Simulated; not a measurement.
# S4Ti4Sn2, a composed functional: a self-consistent calculation at fixed positions

Program: an electronic-structure code (development build), plane waves with its own PAW datasets. The cell is disordered. It was generated, and needn't be a real material.

## Input

Lengths are in Å, energies in eV and positions fractional. Keys for the starting density, mixing and convergence are left out.

```yaml
crystal:
  lattice:
    - [7.217303, -0.106595, -0.055544]
    - [0.633652, 5.059063, -0.513969]
    - [-0.577614, 0.830038, 5.534302]
  atoms:
    - { symbol: S, position: [0.815105, 0.085634, 0.445354] }
    - { symbol: S, position: [0.73353, 0.595655, 0.593136] }
    - { symbol: Ti, position: [0.064302, 0.011329, 0.087605] }
    - { symbol: Ti, position: [0.599214, 0.673119, 0.089894] }
    - { symbol: Sn, position: [0.230296, 0.500092, 0.937462] }
    - { symbol: Sn, position: [0.986869, 0.516696, 0.305279] }
    - { symbol: S, position: [0.498148, 0.226669, 0.293868] }
    - { symbol: S, position: [0.112332, 0.165638, 0.636952] }
    - { symbol: Ti, position: [0.362379, 0.778144, 0.505605] }
    - { symbol: Ti, position: [0.578045, 0.1874, 0.78438] }
kpoints:
  mp_grid: { grid: [3, 4, 3], shift: [0.5, 0.0, 0.5] }
magnetization:
  spin_polarized: false
scf:
  occupations: { method: fermi_dirac }
  lower_state_search: "off"
hamiltonian:
  pseudopotentials: { kind: paw }
  xc: { exchange: { b88: 0.22, slater: 0.78 }, correlation: pbe }
basis:
  ecutwfc: 420
```

## Result

- Free energy: -24977.8310 eV per cell, -2497.7831 eV per atom (its zero depends on the PAW datasets)
- Energy extrapolated to zero smearing: -24977.6213 eV per cell
- Valence electrons: 100
- k-points at the start of the run: 19
- Spin: not polarised

Electrons near each atom are the smooth valence density's integral over a sphere (radii in Å: S 1.32, Ti 1.40, Sn 1.40). The spheres may overlap, only waves up to 11 Å⁻¹ are summed, and the values aren't ionic charges.

| Atom | Electrons |
|---|---|
| S 1 | 5.27 |
| S 2 | 5.19 |
| Ti 3 | 10.60 |
| Ti 4 | 10.58 |
| Sn 5 | 12.34 |
| Sn 6 | 12.38 |
| S 7 | 5.19 |
| S 8 | 5.31 |
| Ti 9 | 10.56 |
| Ti 10 | 10.57 |

Long-wave Fourier components of the smooth valence density, as its integral over the cell times exp(-iG·r), in electrons:

| h k l | d, Å | Re | Im |
|---|---|---|---|
| 1 0 0 | 7.125 | -1.07 | -5.96 |
| 0 0 1 | 5.584 | 3.40 | -6.85 |
| 0 1 0 | 5.088 | -8.75 | 1.86 |
| 1 0 -1 | 4.668 | -2.16 | 6.78 |
| 1 1 0 | 4.385 | 1.78 | -1.80 |
| 1 0 1 | 4.165 | 3.34 | -17.7 |
| 1 -1 0 | 3.933 | -4.37 | 6.26 |
| 0 1 1 | 3.853 | 4.90 | 2.97 |
| 0 1 -1 | 3.675 | -13.4 | -6.00 |
| 2 0 0 | 3.563 | 9.98 | -14.5 |
| 1 1 -1 | 3.502 | 11.1 | 3.90 |
| 1 1 1 | 3.397 | -7.84 | 12.2 |
| 1 -1 -1 | 3.380 | 17.6 | 5.98 |
| 2 0 -1 | 3.177 | -3.28 | -7.29 |

This state isn't known to be the ground state.
